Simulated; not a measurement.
# Ru3B2Er, PBE: a self-consistent calculation at fixed positions

Program: an electronic-structure code (development build), plane waves with its own PAW datasets. The cell is disordered. It was generated, and needn't be a real material.

## Input

Lengths are in Å, energies in eV and positions fractional. Keys for the starting density, mixing and convergence are left out.

```yaml
crystal:
  lattice:
    - [4.477427, 0.205428, 0.010996]
    - [-0.432053, 4.064243, 0.096736]
    - [0.227783, 0.693104, 4.494248]
  atoms:
    - { symbol: Ru, position: [0.725936, 0.269278, 0.343888] }
    - { symbol: Ru, position: [0.276563, 0.028443, 0.619169] }
    - { symbol: Ru, position: [0.394241, 0.686168, 0.097918] }
    - { symbol: B, position: [0.228973, 0.155017, 0.150526] }
    - { symbol: B, position: [0.673355, 0.757052, 0.432442] }
    - { symbol: Er, position: [0.933335, 0.477975, 0.808382] }
kpoints:
  mp_grid: { grid: [4, 5, 4], shift: [0.5, 0.0, 0.0] }
magnetization:
  spin_polarized: false
scf:
  occupations: { method: fermi_dirac }
  lower_state_search: "off"
hamiltonian:
  pseudopotentials: { kind: paw }
  xc: pbe
basis:
  ecutwfc: 420
```

## Result

- Free energy: -30030.6364 eV per cell, -5005.1061 eV per atom (its zero depends on the PAW datasets)
- Energy extrapolated to zero smearing: -30030.3777 eV per cell
- Valence electrons: 76
- k-points at the start of the run: 40
- Spin: not polarised

Electrons near each atom are the smooth valence density's integral over a sphere (radii in Å: Ru 1.40, B 1.15, Er 1.40). The spheres may overlap, only waves up to 11 Å⁻¹ are summed, and the values aren't ionic charges.

| Atom | Electrons |
|---|---|
| Ru 1 | 15.74 |
| Ru 2 | 15.48 |
| Ru 3 | 15.55 |
| B 4 | 2.95 |
| B 5 | 3.08 |
| Er 6 | 20.62 |

Long-wave Fourier components of the smooth valence density, as its integral over the cell times exp(-iG·r), in electrons:

| h k l | d, Å | Re | Im |
|---|---|---|---|
| 0 0 1 | 4.476 | -0.25 | 4.91 |
| 1 0 0 | 4.463 | 1.73 | -0.68 |
| 0 1 0 | 4.019 | -10.1 | -4.98 |
| 0 1 1 | 3.288 | -15.3 | 7.40 |
| 1 0 1 | 3.278 | 6.59 | 14.7 |
| 1 -1 0 | 3.098 | -23.8 | -7.07 |
| 1 0 -1 | 3.054 | -3.72 | -20.3 |
| 1 1 0 | 2.886 | 0.17 | -21.9 |
| 0 1 -1 | 2.762 | -13.1 | 14.8 |
| 1 -1 -1 | 2.655 | -14.1 | 17.2 |
| 1 1 1 | 2.639 | 8.85 | -22.9 |
| 1 -1 1 | 2.452 | 8.88 | 6.37 |
| 1 1 -1 | 2.257 | -8.30 | 19.1 |
| 0 0 2 | 2.238 | -8.00 | 0.47 |

This state isn't known to be the ground state.
